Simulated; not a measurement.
# NiN2C2S, r2SCAN: a self-consistent calculation at fixed positions

Program: an electronic-structure code (development build), plane waves with its own PAW datasets. The cell is a crystal's, with a point defect. It was generated, and needn't be a real material.

## Input

Lengths are in Å, energies in eV and positions fractional. Keys for the starting density, mixing and convergence are left out.

```yaml
crystal:
  lattice:
    - [0.008083, 3.725826, -0.005768]
    - [5.406458, -1.851179, -0.008705]
    - [1.922402, 0.013508, -6.044538]
  atoms:
    - { symbol: Ni, position: [0.007599, 0.015744, 0.003575] }
    - { symbol: "N", position: [0.867857, 0.722737, 0.826671] }
    - { symbol: "N", position: [0.10743, 0.267638, 0.172297] }
    - { symbol: C, position: [0.742694, 0.530016, 0.801946] }
    - { symbol: C, position: [0.221645, 0.487751, 0.208157] }
    - { symbol: S, position: [0.600066, 0.238305, 0.744587] }
kpoints:
  mp_grid: { grid: [5, 4, 3], shift: [0.5, 0.0, 0.5] }
magnetization:
  spin_polarized: false
scf:
  occupations: { method: fermi_dirac }
  lower_state_search: "off"
hamiltonian:
  pseudopotentials: { kind: paw }
  xc: r2scan
basis:
  ecutwfc: 500
```

## Result

- Free energy: -8018.9442 eV per cell, -1336.4907 eV per atom (its zero depends on the PAW datasets)
- Energy extrapolated to zero smearing: -8018.8522 eV per cell
- Valence electrons: 42
- k-points at the start of the run: 31
- Spin: not polarised

Electrons near each atom are the smooth valence density's integral over a sphere (radii in Å: Ni 1.38, N 1.02, C 1.06, S 1.32). The spheres may overlap, only waves up to 11 Å⁻¹ are summed, and the values aren't ionic charges.

| Atom | Electrons |
|---|---|
| Ni 1 | 17.18 |
| N 2 | 5.45 |
| N 3 | 5.10 |
| C 4 | 4.98 |
| C 5 | 4.00 |
| S 6 | 5.44 |

Long-wave Fourier components of the smooth valence density, as its integral over the cell times exp(-iG·r), in electrons:

| h k l | d, Å | Re | Im |
|---|---|---|---|
| 0 0 1 | 6.040 | 22.5 | 4.23 |
| 0 1 0 | 5.152 | 8.61 | -5.77 |
| 0 1 1 | 4.690 | 9.15 | -1.39 |
| 1 0 0 | 3.507 | 17.6 | 1.53 |
| 1 -1 0 | 3.500 | 16.9 | -1.34 |
| 0 1 -1 | 3.436 | 16.3 | -1.21 |
| 1 0 1 | 3.184 | 5.98 | -3.64 |
| 1 -1 -1 | 3.170 | 4.22 | 1.71 |
| 0 1 2 | 3.042 | 11.5 | 0.01 |
| 0 0 2 | 3.020 | 3.51 | -0.36 |
| 1 -1 1 | 2.904 | 25.7 | -0.06 |
| 1 0 -1 | 2.902 | 25.0 | 2.43 |
| 0 2 1 | 2.683 | 13.6 | -5.39 |
| 0 2 0 | 2.576 | 8.12 | -3.80 |

This state isn't known to be the ground state.
